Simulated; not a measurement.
# As6Sc6, a composed functional: a self-consistent calculation at fixed positions

Program: an electronic-structure code (development build), plane waves with its own PAW datasets. The cell is a slab in vacuum. It was generated, and needn't be a real material.

## Input

Lengths are in Å, energies in eV and positions fractional. Keys for the starting density, mixing and convergence are left out.

```yaml
crystal:
  lattice:
    - [3.824157, 0.0, 0.0]
    - [1.91815, -3.302921, 0.0]
    - [0.0, 0.0, 31.166101]
  atoms:
    - { symbol: As, position: [0.576558, 0.569455, 0.022571] }
    - { symbol: As, position: [0.911715, 0.879236, 0.125482] }
    - { symbol: As, position: [0.246751, 0.24554, 0.223643] }
    - { symbol: As, position: [0.606434, 0.533344, 0.324974] }
    - { symbol: As, position: [0.921061, 0.867659, 0.427035] }
    - { symbol: As, position: [0.25634, 0.197494, 0.524107] }
    - { symbol: Sc, position: [0.271705, 0.219056, 0.075707] }
    - { symbol: Sc, position: [0.55797, 0.566942, 0.176272] }
    - { symbol: Sc, position: [0.915043, 0.903849, 0.274967] }
    - { symbol: Sc, position: [0.261878, 0.226371, 0.376491] }
    - { symbol: Sc, position: [0.581694, 0.51229, 0.476865] }
    - { symbol: Sc, position: [0.91948, 0.886776, 0.577442] }
kpoints:
  mp_grid: { grid: [5, 5, 1], shift: [0.0, 0.0, 0.0] }
magnetization:
  spin_polarized: false
scf:
  occupations: { method: fermi_dirac }
  lower_state_search: "off"
hamiltonian:
  pseudopotentials: { kind: paw }
  xc: { exchange: { rpw86: 0.2, slater: 0.8 }, correlation: pbe }
basis:
  ecutwfc: 420
```

## Result

- Free energy: -41123.7995 eV per cell, -3426.9833 eV per atom (its zero depends on the PAW datasets)
- Energy extrapolated to zero smearing: -41123.6987 eV per cell
- Valence electrons: 156
- k-points at the start of the run: 13
- Spin: not polarised

Electrons near each atom are the smooth valence density's integral over a sphere (radii in Å: As 1.40, Sc 1.40). The spheres may overlap, only waves up to 11 Å⁻¹ are summed, and the values aren't ionic charges.

| Atom | Electrons |
|---|---|
| As 1 | 13.77 |
| As 2 | 14.26 |
| As 3 | 14.31 |
| As 4 | 14.26 |
| As 5 | 14.28 |
| As 6 | 14.27 |
| Sc 7 | 9.62 |
| Sc 8 | 9.69 |
| Sc 9 | 9.63 |
| Sc 10 | 9.62 |
| Sc 11 | 9.71 |
| Sc 12 | 9.36 |

Long-wave Fourier components of the smooth valence density, as its integral over the cell times exp(-iG·r), in electrons:

| h k l | d, Å | Re | Im |
|---|---|---|---|
| 0 0 1 | 31.166 | -22.5 | -74.8 |
| 0 0 2 | 15.583 | 20.6 | -13.4 |
| 0 0 3 | 10.389 | -13.0 | -9.73 |
| 0 0 4 | 7.792 | 9.28 | -15.5 |
| 0 0 5 | 6.233 | 0.72 | -0.02 |
| 0 0 6 | 5.194 | 1.20 | -11.5 |
| 0 0 7 | 4.452 | 6.94 | -3.07 |
| 0 0 8 | 3.896 | -1.28 | -4.47 |
| 0 0 9 | 3.463 | 14.7 | -3.39 |
| 1 1 0 | 3.312 | -0.28 | 3.47 |
| 1 0 0 | 3.307 | -1.57 | -0.17 |
| 0 1 0 | 3.303 | -1.40 | -0.73 |
| 1 1 1 | 3.294 | 5.32 | -8.67 |
| 1 1 -1 | 3.294 | 2.93 | -8.46 |

This state isn't known to be the ground state.
